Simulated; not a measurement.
# Sb2Cd2Br2S4, PBE: a self-consistent calculation at fixed positions

Program: an electronic-structure code (development build), plane waves with its own PAW datasets. The cell is strained, with displaced atoms. It was generated, and needn't be a real material.

## Input

Lengths are in Å, energies in eV and positions fractional. Keys for the starting density, mixing and convergence are left out.

```yaml
crystal:
  lattice:
    - [0.070793, 4.019869, 0.03784]
    - [6.688936, -1.893435, 0.015096]
    - [0.143746, -0.089609, -9.798585]
  atoms:
    - { symbol: Sb, position: [0.304882, 0.568168, 0.296225] }
    - { symbol: Sb, position: [0.676378, 0.403375, 0.662033] }
    - { symbol: Cd, position: [0.957471, 0.01893, 0.020959] }
    - { symbol: Cd, position: [0.940355, 0.0242, 0.504407] }
    - { symbol: Br, position: [0.314833, 0.714154, 0.937148] }
    - { symbol: Br, position: [0.611427, 0.297236, 0.059375] }
    - { symbol: S, position: [0.367586, 0.685333, 0.542935] }
    - { symbol: S, position: [0.59394, 0.23287, 0.425589] }
    - { symbol: S, position: [0.924994, 0.801721, 0.252237] }
    - { symbol: S, position: [0.087311, 0.165119, 0.750899] }
kpoints:
  mp_grid: { grid: [5, 3, 2], shift: [0.5, 0.0, 0.0] }
magnetization:
  spin_polarized: false
scf:
  occupations: { method: fermi_dirac }
  lower_state_search: "off"
hamiltonian:
  pseudopotentials: { kind: paw }
  xc: pbe
basis:
  ecutwfc: 420
```

## Result

- Free energy: -38656.7800 eV per cell, -3865.6780 eV per atom (its zero depends on the PAW datasets)
- Energy extrapolated to zero smearing: -38656.7798 eV per cell
- Valence electrons: 108
- k-points at the start of the run: 16
- Spin: not polarised

Electrons near each atom are the smooth valence density's integral over a sphere (radii in Å: Sb 1.40, Cd 1.40, Br 1.40, S 1.32). The spheres may overlap, only waves up to 11 Å⁻¹ are summed, and the values aren't ionic charges.

| Atom | Electrons |
|---|---|
| Sb 1 | 12.88 |
| Sb 2 | 12.83 |
| Cd 3 | 18.52 |
| Cd 4 | 18.69 |
| Br 5 | 6.01 |
| Br 6 | 6.05 |
| S 7 | 5.22 |
| S 8 | 5.32 |
| S 9 | 5.28 |
| S 10 | 5.23 |

Long-wave Fourier components of the smooth valence density, as the integral over the cell of the density times exp(-iG·r), in electrons:

| h k l | d, Å | Re | Im |
|---|---|---|---|
| 0 0 1 | 9.798 | -9.87 | -4.30 |
| 0 1 0 | 6.721 | 13.1 | -6.72 |
| 0 1 1 | 5.569 | 19.1 | 3.48 |
| 0 1 -1 | 5.516 | -4.80 | 2.21 |
| 0 0 2 | 4.899 | 22.9 | -7.70 |
| 0 1 2 | 3.978 | 27.1 | -5.74 |
| 0 1 -2 | 3.940 | 45.8 | -3.59 |
| 1 0 0 | 3.887 | 17.1 | 7.16 |
| 1 -1 0 | 3.813 | 22.1 | 11.9 |
| 1 0 -1 | 3.632 | 13.5 | -2.81 |
| 1 0 1 | 3.594 | -4.91 | -4.86 |
| 1 -1 -1 | 3.578 | -9.56 | -0.02 |
| 1 -1 1 | 3.529 | 11.2 | -2.73 |
| 0 2 0 | 3.361 | 22.0 | -9.33 |

This state isn't known to be the ground state.
